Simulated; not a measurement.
# Rh8, a composed functional: a self-consistent calculation at fixed positions

Program: an electronic-structure code (development build), plane waves with its own PAW datasets. The cell is a known structure type with other elements put in, then strained and with its atoms displaced. It was generated, and needn't be a real material.

## Input

Lengths are in Å, energies in eV and positions fractional. Keys for the starting density, mixing and convergence are left out.

```yaml
crystal:
  lattice:
    - [4.331953, 0.004155, 0.001247]
    - [-2.162378, 3.762784, -0.028036]
    - [0.002274, -0.057711, 7.98921]
  atoms:
    - { symbol: Rh, position: [0.329572, 0.688841, 0.578884] }
    - { symbol: Rh, position: [0.630611, 0.317069, 0.087672] }
    - { symbol: Rh, position: [0.313854, 0.654731, 0.906168] }
    - { symbol: Rh, position: [0.677034, 0.337711, 0.419588] }
    - { symbol: Rh, position: [0.06513, 0.029508, 0.246597] }
    - { symbol: Rh, position: [0.974017, 0.991651, 0.750953] }
    - { symbol: Rh, position: [0.361804, 0.670635, 0.258177] }
    - { symbol: Rh, position: [0.662045, 0.325526, 0.746686] }
kpoints:
  mp_grid: { grid: [5, 5, 3], shift: [0.5, 0.5, 0.0] }
magnetization:
  spin_polarized: false
scf:
  occupations: { method: fermi_dirac }
  lower_state_search: "off"
hamiltonian:
  pseudopotentials: { kind: paw }
  xc: { exchange: b88, correlation: lda }
basis:
  ecutwfc: 420
```

## Result

- Free energy: -51759.5361 eV per cell, -6469.9420 eV per atom (its zero depends on the PAW datasets)
- Energy extrapolated to zero smearing: -51759.2618 eV per cell
- Valence electrons: 136
- k-points at the start of the run: 38
- Spin: not polarised

Electrons near each atom are the smooth valence density's integral over a sphere (radii in Å: Rh 1.40). The spheres may overlap, only waves up to 11 Å⁻¹ are summed, and the values aren't ionic charges.

| Atom | Electrons |
|---|---|
| Rh 1 | 16.20 |
| Rh 2 | 16.18 |
| Rh 3 | 16.14 |
| Rh 4 | 16.19 |
| Rh 5 | 16.35 |
| Rh 6 | 16.30 |
| Rh 7 | 16.43 |
| Rh 8 | 16.42 |

Long-wave Fourier components of the smooth valence density, as its integral over the cell times exp(-iG·r), in electrons:

| h k l | d, Å | Re | Im |
|---|---|---|---|
| 0 0 1 | 7.989 | -1.84 | 0.40 |
| 0 0 2 | 3.994 | -26.8 | 0.95 |
| 0 1 0 | 3.765 | -10.3 | -1.94 |
| 1 0 0 | 3.758 | -15.7 | -3.99 |
| 1 -1 0 | 3.752 | -12.5 | -2.36 |
| 0 1 -1 | 3.425 | 3.51 | -2.41 |
| 1 0 -1 | 3.409 | 4.70 | -5.39 |
| 1 -1 1 | 3.406 | 0.26 | -3.96 |
| 1 0 1 | 3.392 | -5.32 | 2.05 |
| 0 1 1 | 3.386 | -2.74 | -2.08 |
| 1 -1 -1 | 3.386 | 6.77 | 2.56 |
| 0 1 -2 | 2.760 | -17.0 | 4.49 |
| 1 0 -2 | 2.746 | -17.7 | -0.81 |
| 1 -1 2 | 2.745 | -24.5 | -2.02 |

This state isn't known to be the ground state.
